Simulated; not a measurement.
# LiSnAg2, PBE: a self-consistent calculation at fixed positions

Program: an electronic-structure code (development build), plane waves with its own PAW datasets. The cell is a known structure type with other elements put in, then strained and with its atoms displaced. It was generated, and needn't be a real material.

## Input

Lengths are in Å, energies in eV and positions fractional. Keys for the starting density, mixing and convergence are left out.

```yaml
crystal:
  lattice:
    - [-0.097612, 3.390881, 3.394987]
    - [3.235242, 0.169502, 3.127873]
    - [3.378269, 3.266793, 0.026476]
  atoms:
    - { symbol: Li, position: [0.73645, 0.755456, 0.739805] }
    - { symbol: Sn, position: [0.254495, 0.266103, 0.233399] }
    - { symbol: Ag, position: [0.508009, 0.489223, 0.495317] }
    - { symbol: Ag, position: [0.996963, 0.994626, 0.998941] }
kpoints:
  mp_grid: { grid: [5, 5, 5], shift: [0.0, 0.5, 0.0] }
magnetization:
  spin_polarized: false
scf:
  occupations: { method: fermi_dirac }
  lower_state_search: "off"
hamiltonian:
  pseudopotentials: { kind: paw }
  xc: pbe
basis:
  ecutwfc: 420
```

## Result

- Free energy: -21410.6564 eV per cell, -5352.6641 eV per atom (its zero depends on the PAW datasets)
- Energy extrapolated to zero smearing: -21410.6403 eV per cell
- Valence electrons: 55
- k-points at the start of the run: 63
- Spin: not polarised

Electrons near each atom are the smooth valence density's integral over a sphere (radii in Å: Li 1.40, Sn 1.40, Ag 1.40). The spheres may overlap, only waves up to 11 Å⁻¹ are summed, and the values aren't ionic charges.

| Atom | Electrons |
|---|---|
| Li 1 | 2.78 |
| Sn 2 | 12.36 |
| Ag 3 | 18.12 |
| Ag 4 | 18.14 |

Long-wave Fourier components of the smooth valence density, as the integral over the cell of the density times exp(-iG·r), in electrons:

| h k l | d, Å | Re | Im |
|---|---|---|---|
| 1 0 0 | 3.977 | -0.46 | -6.81 |
| 1 1 1 | 3.825 | 0.48 | 7.84 |
| 0 0 1 | 3.774 | 0.88 | -7.86 |
| 0 1 0 | 3.563 | -0.84 | -7.69 |
| 0 1 1 | 3.348 | 16.2 | 1.79 |
| 1 0 1 | 3.234 | 16.0 | -0.90 |
| 1 1 0 | 3.232 | 16.0 | 1.97 |
| 1 0 -1 | 2.416 | 29.0 | -1.53 |
| 2 1 1 | 2.398 | 28.8 | 0.76 |
| 1 1 2 | 2.348 | 28.1 | 2.23 |
| 1 -1 0 | 2.305 | 27.5 | -0.68 |
| 1 2 1 | 2.244 | 26.6 | 1.37 |
| 0 1 -1 | 2.188 | 25.9 | -0.72 |
| 1 -1 -1 | 2.056 | 0.34 | 4.96 |

This state isn't known to be the ground state.
